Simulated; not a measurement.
# Ge2Rh2Cr2, PBE: a self-consistent calculation at fixed positions

Program: an electronic-structure code (development build), plane waves with its own PAW datasets. The cell is a known structure type with other elements put in, then strained and with its atoms displaced. It was generated, and needn't be a real material.

## Input

Lengths are in Å, energies in eV and positions fractional. Keys for the starting density, mixing and convergence are left out.

```yaml
crystal:
  lattice:
    - [4.21737, 0.024778, 0.003953]
    - [-2.087227, 3.630863, -0.018558]
    - [0.00497, -0.024074, 5.263702]
  atoms:
    - { symbol: Ge, position: [0.407009, 0.710682, 0.730518] }
    - { symbol: Ge, position: [0.685812, 0.365595, 0.240783] }
    - { symbol: Rh, position: [0.283231, 0.57598, 0.273886] }
    - { symbol: Rh, position: [0.681101, 0.375074, 0.79425] }
    - { symbol: Cr, position: [0.975846, 0.959744, 0.008473] }
    - { symbol: Cr, position: [0.048848, 0.020917, 0.549607] }
kpoints:
  mp_grid: { grid: [5, 5, 4], shift: [0.0, 0.5, 0.5] }
magnetization:
  spin_polarized: false
scf:
  occupations: { method: fermi_dirac }
  lower_state_search: "off"
hamiltonian:
  pseudopotentials: { kind: paw }
  xc: pbe
basis:
  ecutwfc: 420
```

## Result

- Free energy: -28150.0130 eV per cell, -4691.6688 eV per atom (its zero depends on the PAW datasets)
- Energy extrapolated to zero smearing: -28149.8733 eV per cell
- Valence electrons: 90
- k-points at the start of the run: 50
- Spin: not polarised

Electrons near each atom are the smooth valence density's integral over a sphere (radii in Å: Ge 1.40, Rh 1.40, Cr 1.40). The spheres may overlap, only waves up to 11 Å⁻¹ are summed, and the values aren't ionic charges.

| Atom | Electrons |
|---|---|
| Ge 1 | 13.63 |
| Ge 2 | 13.73 |
| Rh 3 | 16.74 |
| Rh 4 | 16.79 |
| Cr 5 | 13.66 |
| Cr 6 | 13.62 |

Long-wave Fourier components of the smooth valence density, as its integral over the cell times exp(-iG·r), in electrons:

| h k l | d, Å | Re | Im |
|---|---|---|---|
| 0 0 1 | 5.263 | 1.60 | 2.60 |
| 1 0 0 | 3.669 | -0.35 | 1.47 |
| 0 1 0 | 3.643 | -8.74 | 0.58 |
| 1 -1 0 | 3.631 | 5.28 | -2.18 |
| 1 0 -1 | 3.014 | 5.29 | 13.7 |
| 0 1 -1 | 3.008 | 3.37 | -9.53 |
| 1 0 1 | 3.006 | -4.05 | 5.51 |
| 1 -1 1 | 2.998 | 2.72 | -2.76 |
| 0 1 1 | 2.983 | -4.40 | 7.75 |
| 1 -1 -1 | 2.980 | -2.45 | -7.94 |
| 0 0 2 | 2.632 | -19.4 | -1.23 |
| 0 1 -2 | 2.143 | 27.5 | 9.12 |
| 1 0 -2 | 2.141 | 28.4 | 2.47 |
| 1 -1 2 | 2.137 | 23.9 | -8.43 |

This state isn't known to be the ground state.
